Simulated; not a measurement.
# Te4K4Mn2, a composed functional: a self-consistent calculation at fixed positions

Program: an electronic-structure code (development build), plane waves with its own PAW datasets. The cell is a known structure type with other elements put in, at an estimated volume. It was generated, and needn't be a real material.

## Input

Lengths are in Å, energies in eV and positions fractional. Keys for the starting density, mixing and convergence are left out.

```yaml
crystal:
  lattice:
    - [0.0, 0.0, 6.902994]
    - [7.565074, 0.0, 0.0]
    - [3.782537, 7.188646, -3.451497]
  atoms:
    - { symbol: Te, position: [0.8948, 0.2984, 0.7896] }
    - { symbol: Te, position: [0.1052, 0.7016, 0.2104] }
    - { symbol: Te, position: [0.6052, 0.088, 0.2104] }
    - { symbol: Te, position: [0.3948, 0.912, 0.7896] }
    - { symbol: K, position: [0.1451, 0.1845, 0.2902] }
    - { symbol: K, position: [0.8549, 0.8155, 0.7098] }
    - { symbol: K, position: [0.3549, 0.4747, 0.7098] }
    - { symbol: K, position: [0.6451, 0.5253, 0.2902] }
    - { symbol: Mn, position: [0.25, 0.0, 0.0] }
    - { symbol: Mn, position: [0.75, 0.0, 0.0] }
kpoints:
  mp_grid: { grid: [3, 3, 3], shift: [0.0, 0.0, 0.0] }
magnetization:
  spin_polarized: false
scf:
  occupations: { method: gaussian, width: 0.1221 }
  lower_state_search: "off"
hamiltonian:
  pseudopotentials: { kind: paw }
  xc: { exchange: r2scan, correlation: pbesol }
basis:
  ecutwfc: 500
```

## Result

- Free energy: -42020.3468 eV per cell, -4202.0347 eV per atom (its zero depends on the PAW datasets)
- Energy extrapolated to zero smearing: -42020.2864 eV per cell
- Valence electrons: 130
- k-points at the start of the run: 8
- Spin: not polarised

Electrons near each atom are the smooth valence density's integral over a sphere (radii in Å: Te 1.40, K 1.40, Mn 1.40). The spheres may overlap, only waves up to 11 Å⁻¹ are summed, and the values aren't ionic charges.

| Atom | Electrons |
|---|---|
| Te 1 | 14.17 |
| Te 2 | 14.17 |
| Te 3 | 14.17 |
| Te 4 | 14.17 |
| K 5 | 7.81 |
| K 6 | 7.81 |
| K 7 | 7.81 |
| K 8 | 7.81 |
| Mn 9 | 14.13 |
| Mn 10 | 14.13 |

Long-wave Fourier components of the smooth valence density, as its integral over the cell times exp(-iG·r), in electrons:

| h k l | d, Å | Re | Im |
|---|---|---|---|
| 0 0 1 | 7.189 | 34.3 | 0.00 |
| 0 1 0 | 6.695 | 34.3 | 0.00 |
| 0 1 1 | 6.695 | 34.3 | 0.00 |
| 1 1 1 | 4.159 | 21.9 | 0.00 |
| 1 1 -1 | 4.159 | -21.9 | 0.00 |
| 1 -1 0 | 4.159 | -21.9 | 0.00 |
| 1 -1 -2 | 4.159 | 21.9 | 0.00 |
| 0 1 2 | 4.048 | 28.2 | 0.00 |
| 0 1 -1 | 4.048 | 28.2 | 0.00 |
| 0 2 1 | 3.783 | -23.7 | 0.00 |
| 0 0 2 | 3.594 | -35.6 | 0.00 |
| 2 0 -1 | 3.451 | 42.4 | 0.00 |
| 0 2 0 | 3.347 | 17.2 | 0.00 |
| 0 2 2 | 3.347 | 17.2 | 0.00 |

This state isn't known to be the ground state.
